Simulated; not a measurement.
# CsDyBr3, r2SCAN: a self-consistent calculation at fixed positions

Program: an electronic-structure code (development build), plane waves with its own PAW datasets. The cell is a known structure type with other elements put in, at an estimated volume. It was generated, and needn't be a real material.

## Input

Lengths are in Å, energies in eV and positions fractional. Keys for the starting density, mixing and convergence are left out.

```yaml
crystal:
  lattice:
    - [5.699083, 0.0, 0.0]
    - [0.0, 5.699083, 0.0]
    - [0.0, 0.0, 5.730699]
  atoms:
    - { symbol: Cs, position: [0.0, 0.0, 0.0] }
    - { symbol: Dy, position: [0.5, 0.5, 0.512] }
    - { symbol: Br, position: [0.5, 0.5, 0.974] }
    - { symbol: Br, position: [0.0, 0.5, 0.5] }
    - { symbol: Br, position: [0.5, 0.0, 0.5] }
kpoints:
  mp_grid: { grid: [3, 3, 3], shift: [0.0, 0.0, 0.5] }
magnetization:
  spin_polarized: false
scf:
  occupations: { method: fermi_dirac }
  lower_state_search: "off"
hamiltonian:
  pseudopotentials: { kind: paw }
  xc: r2scan
basis:
  ecutwfc: 500
```

## Result

- Free energy: -24688.1921 eV per cell, -4937.6384 eV per atom (its zero depends on the PAW datasets)
- Energy extrapolated to zero smearing: -24687.9998 eV per cell
- Valence electrons: 50
- k-points at the start of the run: 6
- Spin: not polarised

Electrons near each atom are the smooth valence density's integral over a sphere (radii in Å: Cs 1.40, Dy 1.40, Br 1.40). The spheres may overlap, only waves up to 11 Å⁻¹ are summed, and the values aren't ionic charges.

| Atom | Electrons |
|---|---|
| Cs 1 | 6.67 |
| Dy 2 | 17.97 |
| Br 3 | 6.19 |
| Br 4 | 6.16 |
| Br 5 | 6.16 |

Long-wave Fourier components of the smooth valence density, as its integral over the cell times exp(-iG·r), in electrons:

| h k l | d, Å | Re | Im |
|---|---|---|---|
| 0 0 1 | 5.731 | -16.4 | 2.22 |
| 0 1 0 | 5.699 | -16.3 | 0.00 |
| 1 0 0 | 5.699 | -16.3 | 0.00 |
| 0 1 1 | 4.041 | 15.4 | -1.88 |
| 0 1 -1 | 4.041 | 15.4 | 1.88 |
| 1 0 1 | 4.041 | 15.4 | -1.88 |
| 1 0 -1 | 4.041 | 15.4 | 1.88 |
| 1 1 0 | 4.030 | 15.3 | 0.00 |
| 1 -1 0 | 4.030 | 15.3 | 0.00 |
| 1 1 1 | 3.296 | 0.17 | 1.60 |
| 1 1 -1 | 3.296 | 0.17 | -1.60 |
| 1 -1 1 | 3.296 | 0.17 | 1.60 |
| 1 -1 -1 | 3.296 | 0.17 | -1.60 |
| 0 0 2 | 2.865 | 22.8 | -0.98 |

A later search on this cell and these settings reached a state 53 meV per atom lower, so the state above isn't the ground state.
